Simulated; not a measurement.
# Bi16Ti8, r2SCAN: a self-consistent calculation at fixed positions

Program: an electronic-structure code (development build), plane waves with its own PAW datasets. The cell is a crystal's, with a point defect. It was generated, and needn't be a real material.

## Input

Lengths are in Å, energies in eV and positions fractional. Keys for the starting density, mixing and convergence are left out.

```yaml
crystal:
  lattice:
    - [-8.970556, -5.077413, 0.069095]
    - [2.855092, 0.095979, 9.685406]
    - [-3.017981, 5.124018, 0.098994]
  atoms:
    - { symbol: Bi, position: [0.397079, 0.09184, 0.66458] }
    - { symbol: Bi, position: [0.897002, 0.071359, 0.135266] }
    - { symbol: Bi, position: [0.461363, 0.396864, 0.746553] }
    - { symbol: Bi, position: [0.982487, 0.412081, 0.271384] }
    - { symbol: Bi, position: [0.108993, 0.938267, 0.859455] }
    - { symbol: Ti, position: [0.598727, 0.904453, 0.358842] }
    - { symbol: Bi, position: [0.007716, 0.593372, 0.764695] }
    - { symbol: Bi, position: [0.53263, 0.581373, 0.273196] }
    - { symbol: Bi, position: [0.291431, 0.23743, 0.19289] }
    - { symbol: Bi, position: [0.771608, 0.219635, 0.697213] }
    - { symbol: Bi, position: [0.096751, 0.257898, 0.689603] }
    - { symbol: Bi, position: [0.605387, 0.240394, 0.167217] }
    - { symbol: Bi, position: [0.22673, 0.736277, 0.316248] }
    - { symbol: Bi, position: [0.734002, 0.767945, 0.828884] }
    - { symbol: Bi, position: [0.394296, 0.728717, 0.813375] }
    - { symbol: Bi, position: [0.904258, 0.771447, 0.295781] }
    - { symbol: Ti, position: [0.116938, 0.009172, 0.368068] }
    - { symbol: Ti, position: [0.640104, 0.010994, 0.857997] }
    - { symbol: Ti, position: [0.2428, 0.490995, 0.514248] }
    - { symbol: Ti, position: [0.765888, 0.501023, 0.021559] }
    - { symbol: Ti, position: [0.37266, 0.009129, 0.13094] }
    - { symbol: Ti, position: [0.871814, 0.996274, 0.619744] }
    - { symbol: Ti, position: [0.229788, 0.491924, 0.998525] }
    - { symbol: Bi, position: [0.748882, 0.494866, 0.500961] }
kpoints:
  mp_grid: { grid: [2, 2, 3], shift: [0.5, 0.0, 0.5] }
magnetization:
  spin_polarized: false
scf:
  occupations: { method: fermi_dirac }
  lower_state_search: "off"
hamiltonian:
  pseudopotentials: { kind: paw }
  xc: r2scan
basis:
  ecutwfc: 500
```

## Result

- Free energy: -218609.0033 eV per cell, -9108.7085 eV per atom (its zero depends on the PAW datasets)
- Energy extrapolated to zero smearing: -218608.6992 eV per cell
- Valence electrons: 336
- k-points at the start of the run: 6
- Spin: not polarised

Electrons near each atom are the smooth valence density's integral over a sphere (radii in Å: Bi 1.40, Ti 1.40). The spheres may overlap, only waves up to 11 Å⁻¹ are summed, and the values aren't ionic charges.

| Atom | Electrons |
|---|---|
| Bi 1 | 12.91 |
| Bi 2 | 12.92 |
| Bi 3 | 12.89 |
| Bi 4 | 12.94 |
| Bi 5 | 12.89 |
| Ti 6 | 10.44 |
| Bi 7 | 12.91 |
| Bi 8 | 12.90 |
| Bi 9 | 12.99 |
| Bi 10 | 13.07 |
| Bi 11 | 12.96 |
| Bi 12 | 12.96 |
| Bi 13 | 12.89 |
| Bi 14 | 12.93 |
| Bi 15 | 12.86 |
| Bi 16 | 12.96 |
| Ti 17 | 10.83 |
| Ti 18 | 10.98 |
| Ti 19 | 10.81 |
| Ti 20 | 10.73 |
| Ti 21 | 10.81 |
| Ti 22 | 10.96 |
| Ti 23 | 10.77 |
| Bi 24 | 13.00 |

Long-wave Fourier components of the smooth valence density, as the integral over the cell of the density times exp(-iG·r), in electrons:

| h k l | d, Å | Re | Im |
|---|---|---|---|
| 1 0 0 | 9.995 | 6.25 | 2.27 |
| 0 1 0 | 9.723 | 1.41 | -6.66 |
| 1 -1 0 | 8.015 | 5.36 | -1.58 |
| 1 1 0 | 6.249 | -1.52 | 7.83 |
| 0 0 1 | 5.905 | 1.54 | 2.77 |
| 0 1 -1 | 5.336 | 3.11 | -3.03 |
| 1 0 -1 | 5.111 | -3.73 | 2.06 |
| 1 0 1 | 5.057 | -17.9 | -0.94 |
| 2 0 0 | 4.997 | -16.2 | 5.74 |
| 1 -1 1 | 4.967 | -19.1 | -6.04 |
| 2 -1 0 | 4.965 | 11.8 | 3.35 |
| 1 -2 0 | 4.863 | 11.4 | -3.56 |
| 0 2 0 | 4.861 | 31.5 | -7.63 |
| 0 1 1 | 4.800 | 10.3 | 2.96 |

This state isn't known to be the ground state.
